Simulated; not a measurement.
# MnS, a composed functional: a self-consistent calculation at fixed positions

Program: an electronic-structure code (development build), plane waves with its own PAW datasets. The cell is strained, with displaced atoms. It was generated, and needn't be a real material.

## Input

Lengths are in Å, energies in eV and positions fractional. Keys for the starting density, mixing and convergence are left out.

```yaml
crystal:
  lattice:
    - [-0.002859, 2.629264, 2.55109]
    - [2.548064, 0.005393, 2.542838]
    - [2.521495, 2.594442, 0.031963]
  atoms:
    - { symbol: Mn, position: [0.938467, 0.938573, 0.025979], spin: 4.5 }
    - { symbol: S, position: [0.514083, 0.517314, 0.45804] }
kpoints:
  mp_grid: { grid: [6, 6, 6], shift: [0, 0, 0] }
magnetization:
  spin_polarized: true
scf:
  occupations: { method: fermi_dirac, width: 0.0761 }
hamiltonian:
  pseudopotentials: { kind: paw }
  xc:
    exchange: pbe
    correlation: pbe
    exx: { coeff: 0.367, omega: 0.177 }
basis:
  ecutwfc: 420
```

## Result

- Free energy: -4802.8857 eV per cell, -2401.4428 eV per atom (its zero depends on the PAW datasets)
- Energy extrapolated to zero smearing: -4802.8857 eV per cell
- Valence electrons: 21
- k-points at the start of the run: 112
- Spin: collinear
- Total spin moment of the cell: about 5.0 μB

Electrons near each atom are the smooth valence density's integral over a sphere (radii in Å: Mn 1.40, S 1.32). The spheres may overlap, only waves up to 11 Å⁻¹ are summed, and the values aren't ionic charges. The spin moments are the program's own, from other spheres that don't overlap.

| Atom | Electrons | Spin moment, μB |
|---|---|---|
| Mn 1 | 14.16 | 4.16 |
| S 2 | 5.66 | 0.12 |

Long-wave Fourier components of the smooth valence density, as its integral over the cell times exp(-iG·r), in electrons:

| h k l | d, Å | Re | Im |
|---|---|---|---|
| 1 0 0 | 2.971 | 6.84 | 4.15 |
| 1 1 1 | 2.967 | 5.73 | 5.74 |
| 0 1 0 | 2.959 | 6.84 | 4.19 |
| 0 0 1 | 2.918 | 7.53 | -2.36 |
| 1 0 1 | 2.609 | 11.2 | 2.45 |
| 0 1 1 | 2.536 | 10.9 | 2.34 |
| 1 1 0 | 2.531 | 8.41 | 6.08 |
| 2 1 1 | 1.831 | 4.21 | 5.79 |
| 1 -1 0 | 1.829 | 7.39 | 0.01 |
| 1 1 2 | 1.808 | 6.57 | 3.09 |
| 0 1 -1 | 1.802 | 6.17 | 3.40 |
| 1 2 1 | 1.800 | 4.08 | 5.67 |
| 1 0 -1 | 1.783 | 6.05 | 3.37 |
| 2 0 1 | 1.575 | 4.66 | 3.32 |

This state isn't known to be the ground state.
